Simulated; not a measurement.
# Cl2O8Cu4Te2, PBE +U: a self-consistent calculation at fixed positions

Program: an electronic-structure code (development build), plane waves with its own PAW datasets. The cell is a known structure type with other elements put in, then strained and with its atoms displaced. It was generated, and needn't be a real material.

## Input

Lengths are in Å, energies in eV and positions fractional. Keys for the starting density, mixing and convergence are left out.

```yaml
crystal:
  lattice:
    - [7.446153, -0.180861, -0.145333]
    - [-0.173287, 7.009424, -0.097157]
    - [-0.208459, -0.070132, 5.258344]
  atoms:
    - { symbol: Cl, position: [0.234879, 0.243559, 0.842051] }
    - { symbol: Cl, position: [0.761066, 0.77136, 0.150881] }
    - { symbol: O, position: [0.194655, 0.5342, 0.291725] }
    - { symbol: O, position: [0.82418, 0.051282, 0.702269] }
    - { symbol: O, position: [0.806081, 0.450507, 0.685193] }
    - { symbol: O, position: [0.190835, 0.937524, 0.286544] }
    - { symbol: Cu, position: [0.988517, 0.00759, 0.991149] }
    - { symbol: Cu, position: [0.999025, 0.485, 0.993506] }
    - { symbol: O, position: [0.447581, 0.747509, 0.682816] }
    - { symbol: O, position: [0.537832, 0.229363, 0.350995] }
    - { symbol: O, position: [0.060434, 0.746303, 0.759652] }
    - { symbol: O, position: [0.944282, 0.239879, 0.240795] }
    - { symbol: Cu, position: [0.269461, 0.245714, 0.349929] }
    - { symbol: Cu, position: [0.731395, 0.744114, 0.650781] }
    - { symbol: Te, position: [0.249738, 0.75399, 0.51287] }
    - { symbol: Te, position: [0.749436, 0.274989, 0.498795] }
kpoints:
  mp_grid: { grid: [3, 3, 4], shift: [0.5, 0.5, 0.5] }
magnetization:
  spin_polarized: false
scf:
  occupations: { method: gaussian, width: 0.1526 }
  lower_state_search: "off"
hamiltonian:
  pseudopotentials: { kind: paw }
  xc: pbe
  hubbard:
    projectors: all-electron-ortho-atomic
    sites: [{ species: Cu, l: d, u_eff: 4.51 }]
basis:
  ecutwfc: 420
```

## Result

- Free energy: -47141.2281 eV per cell, -2946.3268 eV per atom (its zero depends on the PAW datasets)
- Energy extrapolated to zero smearing: -47141.1495 eV per cell
- Valence electrons: 170
- k-points at the start of the run: 18
- Spin: not polarised

Electrons near each atom are the smooth valence density's integral over a sphere (radii in Å: Cl 1.28, O 0.95, Cu 1.40, Te 1.40). The spheres may overlap, only waves up to 11 Å⁻¹ are summed, and the values aren't ionic charges.

| Atom | Electrons |
|---|---|
| Cl 1 | 6.16 |
| Cl 2 | 6.16 |
| O 3 | 5.63 |
| O 4 | 5.59 |
| O 5 | 6.05 |
| O 6 | 5.68 |
| Cu 7 | 18.50 |
| Cu 8 | 18.28 |
| O 9 | 5.82 |
| O 10 | 5.78 |
| O 11 | 5.57 |
| O 12 | 5.54 |
| Cu 13 | 18.30 |
| Cu 14 | 18.19 |
| Te 15 | 15.42 |
| Te 16 | 15.92 |

Eigenvalues of the Hubbard occupation matrices (for one spin):

- Cu 7 3d: 0.83 0.97 0.99 0.99 1.00
- Cu 8 3d: 0.86 0.98 1.00 1.00 1.00
- Cu 13 3d: 0.90 0.96 0.99 0.99 1.00
- Cu 14 3d: 0.93 0.96 0.99 1.00 1.00

Long-wave Fourier components of the smooth valence density, as its integral over the cell times exp(-iG·r), in electrons:

| h k l | d, Å | Re | Im |
|---|---|---|---|
| 1 0 0 | 7.428 | 41.0 | 0.49 |
| 0 1 0 | 7.001 | -0.23 | -2.46 |
| 0 0 1 | 5.252 | -16.1 | 2.97 |
| 1 -1 0 | 5.228 | 6.94 | 1.37 |
| 1 1 0 | 4.971 | -6.53 | -3.70 |
| 1 0 -1 | 4.415 | 68.3 | -1.17 |
| 0 1 -1 | 4.261 | 35.0 | 0.76 |
| 1 0 1 | 4.171 | 9.04 | 2.06 |
| 0 1 1 | 4.144 | -29.9 | -2.42 |
| 1 -1 -1 | 3.744 | 14.7 | 7.39 |
| 1 1 -1 | 3.725 | -16.3 | -1.34 |
| 2 0 0 | 3.714 | -27.8 | 3.52 |
| 1 -1 1 | 3.667 | 6.96 | 6.86 |
| 1 1 1 | 3.505 | -3.37 | 2.93 |

This state isn't known to be the ground state.
